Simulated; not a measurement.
# CoPtF6, HSE06: a self-consistent calculation at fixed positions

Program: an electronic-structure code (development build), plane waves with its own PAW datasets. The cell is a known structure type with other elements put in, then strained and with its atoms displaced. It was generated, and needn't be a real material.

## Input

Lengths are in Å, energies in eV and positions fractional. Keys for the starting density, mixing and convergence are left out.

```yaml
crystal:
  lattice:
    - [5.055534, -0.008005, -0.026401]
    - [-2.5347, 4.457811, 0.035507]
    - [-0.020385, -2.944805, 4.818281]
  atoms:
    - { symbol: Co, position: [0.004206, 0.021124, 0.996761] }
    - { symbol: Pt, position: [0.515176, 0.989463, 0.503872] }
    - { symbol: F, position: [0.27512, 0.156046, 0.723384] }
    - { symbol: F, position: [0.568005, 0.858213, 0.736786] }
    - { symbol: F, position: [0.895987, 0.472017, 0.738568] }
    - { symbol: F, position: [0.700595, 0.815609, 0.264526] }
    - { symbol: F, position: [0.441627, 0.157739, 0.269585] }
    - { symbol: F, position: [0.122548, 0.561242, 0.270328] }
kpoints:
  mp_grid: { grid: [3, 3, 2], shift: [0, 0, 0] }
magnetization:
  spin_polarized: false
scf:
  occupations: { method: fermi_dirac, width: 0.0399 }
hamiltonian:
  pseudopotentials: { kind: paw }
  xc: hse06
basis:
  ecutwfc: 420
```

## Result

The hybrid ran on the mesh above. Its free energy and density were then corrected to a 4×5×4 mesh, by adding the change that a PBE run showed between the two meshes.

- Free energy: -22490.7273 eV per cell, -2811.3409 eV per atom (its zero depends on the PAW datasets)
- Valence electrons: 77
- k-points at the start of the run: 10
- Spin: not polarised

Electrons near each atom are the smooth valence density's integral over a sphere (radii in Å: Co 1.39, Pt 1.40, F 0.96). The spheres may overlap, only waves up to 11 Å⁻¹ are summed, and the values aren't ionic charges.

| Atom | Electrons |
|---|---|
| Co 1 | 15.60 |
| Pt 2 | 18.02 |
| F 3 | 6.73 |
| F 4 | 6.83 |
| F 5 | 6.71 |
| F 6 | 6.81 |
| F 7 | 6.71 |
| F 8 | 6.75 |

Long-wave Fourier components of the smooth valence density, as the integral over the cell of the density times exp(-iG·r), in electrons:

| h k l | d, Å | Re | Im |
|---|---|---|---|
| 0 0 1 | 4.833 | -3.86 | 0.64 |
| 0 1 -1 | 4.245 | -3.98 | -4.00 |
| 1 -1 0 | 4.229 | -4.09 | 2.84 |
| 1 0 0 | 4.198 | -4.09 | 0.43 |
| 0 1 0 | 3.812 | 27.2 | 0.36 |
| 1 0 -1 | 3.762 | 27.2 | -2.27 |
| 1 -1 1 | 3.740 | 27.1 | -0.27 |
| 1 -1 -1 | 2.818 | 20.8 | 0.24 |
| 0 1 -2 | 2.797 | 21.7 | -1.39 |
| 1 0 1 | 2.790 | 21.5 | 0.74 |
| 1 -2 1 | 2.564 | 4.80 | 0.26 |
| 1 1 -1 | 2.557 | 7.03 | -0.95 |
| 2 -1 0 | 2.528 | 6.21 | -1.81 |
| 0 1 1 | 2.441 | 5.44 | -0.54 |

This state isn't known to be the ground state. Spin polarisation was switched off, and a magnetic state may lie much lower.
